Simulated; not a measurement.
# Re2Ga2Si2, PBE: a self-consistent calculation at fixed positions

Program: an electronic-structure code (development build), plane waves with its own PAW datasets. The cell is strained, with displaced atoms. It was generated, and needn't be a real material.

## Input

Lengths are in Å, energies in eV and positions fractional. Keys for the starting density, mixing and convergence are left out.

```yaml
crystal:
  lattice:
    - [3.214096, 0.01173, -0.02158]
    - [0.01173, 3.213876, -0.005794]
    - [-0.054414, -0.014609, 8.105049]
  atoms:
    - { symbol: Re, position: [0.754815, 0.743059, 0.739333], spin: 2, spin_axis: [0.82112, 0.52963, 0.21273] }
    - { symbol: Re, position: [0.229867, 0.220342, 0.272525], spin: 2, spin_axis: [0.49345, 0.86251, -0.11218] }
    - { symbol: Ga, position: [0.238271, 0.231682, 0.914879] }
    - { symbol: Ga, position: [0.775755, 0.776406, 0.093935] }
    - { symbol: Si, position: [0.735928, 0.755193, 0.423112] }
    - { symbol: Si, position: [0.264471, 0.248813, 0.585191] }
kpoints:
  mp_grid: { grid: [6, 6, 3], shift: [0.0, 0.5, 0.5] }
magnetization:
  noncollinear: true
  spin_orbit: false
scf:
  occupations: { method: gaussian, width: 0.0157 }
hamiltonian:
  pseudopotentials: { kind: paw }
  xc: pbe
basis:
  ecutwfc: 420
```

## Result

- Free energy: -30575.2761 eV per cell, -5095.8794 eV per atom (its zero depends on the PAW datasets)
- Energy extrapolated to zero smearing: -30575.2761 eV per cell
- Valence electrons: 64
- k-points at the start of the run: 54
- Spin: spinor wavefunctions, with every site's spin moment under 0.01 μB

Electrons near each atom are the smooth valence density's integral over a sphere (radii in Å: Re 1.40, Ga 1.40, Si 1.40). The spheres may overlap, only waves up to 11 Å⁻¹ are summed, and the values aren't ionic charges.

| Atom | Electrons |
|---|---|
| Re 1 | 13.86 |
| Re 2 | 13.89 |
| Ga 3 | 12.41 |
| Ga 4 | 12.43 |
| Si 5 | 3.90 |
| Si 6 | 3.88 |

Long-wave Fourier components of the smooth valence density, as its integral over the cell times exp(-iG·r), in electrons:

| h k l | d, Å | Re | Im |
|---|---|---|---|
| 0 0 1 | 8.104 | 11.9 | -0.31 |
| 0 0 2 | 4.052 | -9.67 | 0.95 |
| 1 0 0 | 3.214 | 3.39 | -0.03 |
| 0 1 0 | 3.214 | 4.00 | 0.08 |
| 1 0 -1 | 3.001 | 7.53 | 1.51 |
| 0 1 -1 | 2.991 | 7.53 | 2.47 |
| 0 1 1 | 2.984 | -3.69 | -1.98 |
| 1 0 1 | 2.974 | -3.84 | -1.04 |
| 0 0 3 | 2.701 | 2.50 | -0.34 |
| 1 0 -2 | 2.535 | -16.8 | -0.58 |
| 0 1 -2 | 2.522 | -16.3 | -1.08 |
| 0 1 2 | 2.514 | 16.5 | -1.12 |
| 1 0 2 | 2.502 | 16.1 | -1.52 |
| 1 1 0 | 2.281 | -26.5 | -0.80 |

This state isn't known to be the ground state.
